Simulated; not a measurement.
# Tl2Se4Mg2, BLYP: a self-consistent calculation at fixed positions

Program: an electronic-structure code (development build), plane waves with its own PAW datasets. The cell is a known structure type with other elements put in, then strained and with its atoms displaced. It was generated, and needn't be a real material.

## Input

Lengths are in Å, energies in eV and positions fractional. Keys for the starting density, mixing and convergence are left out.

```yaml
crystal:
  lattice:
    - [-0.014265, 0.011121, 6.342758]
    - [4.127965, -4.115069, 3.155061]
    - [4.122218, 4.095056, -3.1734]
  atoms:
    - { symbol: Tl, position: [0.246864, 0.987721, 0.996379] }
    - { symbol: Tl, position: [0.766767, 0.988479, 0.009191] }
    - { symbol: Se, position: [0.659422, 0.501135, 0.83218] }
    - { symbol: Se, position: [0.153424, 0.17401, 0.503967] }
    - { symbol: Se, position: [0.336103, 0.497133, 0.160788] }
    - { symbol: Se, position: [0.825202, 0.831729, 0.510112] }
    - { symbol: Mg, position: [0.757097, 0.504453, 0.498351] }
    - { symbol: Mg, position: [0.255447, 0.5003, 0.518607] }
kpoints:
  mp_grid: { grid: [4, 3, 3], shift: [0.5, 0.5, 0.5] }
magnetization:
  spin_polarized: false
scf:
  occupations: { method: fermi_dirac }
  lower_state_search: "off"
hamiltonian:
  pseudopotentials: { kind: paw }
  xc: blyp
basis:
  ecutwfc: 420
```

## Result

- Free energy: -48722.7737 eV per cell, -6090.3467 eV per atom (its zero depends on the PAW datasets)
- Energy extrapolated to zero smearing: -48722.6189 eV per cell
- Valence electrons: 110
- k-points at the start of the run: 18
- Spin: not polarised

Electrons near each atom are the smooth valence density's integral over a sphere (radii in Å: Tl 1.40, Se 1.40, Mg 1.40). The spheres may overlap, only waves up to 11 Å⁻¹ are summed, and the values aren't ionic charges.

| Atom | Electrons |
|---|---|
| Tl 1 | 11.13 |
| Tl 2 | 11.13 |
| Se 3 | 15.01 |
| Se 4 | 15.02 |
| Se 5 | 14.95 |
| Se 6 | 15.04 |
| Mg 7 | 9.27 |
| Mg 8 | 9.18 |

Long-wave Fourier components of the smooth valence density, as its integral over the cell times exp(-iG·r), in electrons:

| h k l | d, Å | Re | Im |
|---|---|---|---|
| 0 1 0 | 5.838 | -11.4 | 1.45 |
| 0 0 1 | 5.809 | -10.2 | 2.16 |
| 1 0 -1 | 5.039 | -1.69 | -1.66 |
| 1 0 0 | 5.030 | 0.96 | 0.71 |
| 1 1 0 | 5.018 | 1.14 | -0.38 |
| 1 1 -1 | 5.013 | 3.39 | 1.42 |
| 0 1 1 | 4.125 | 7.68 | 0.33 |
| 0 1 -1 | 4.111 | 9.04 | 2.18 |
| 1 -1 -1 | 3.200 | -31.7 | -2.83 |
| 1 -1 0 | 3.194 | 35.9 | 1.93 |
| 1 0 -2 | 3.186 | 35.2 | 1.16 |
| 1 2 0 | 3.184 | -32.7 | -0.90 |
| 1 2 -1 | 3.180 | 32.5 | 1.82 |
| 1 1 1 | 3.180 | 34.7 | 1.11 |

This state isn't known to be the ground state.
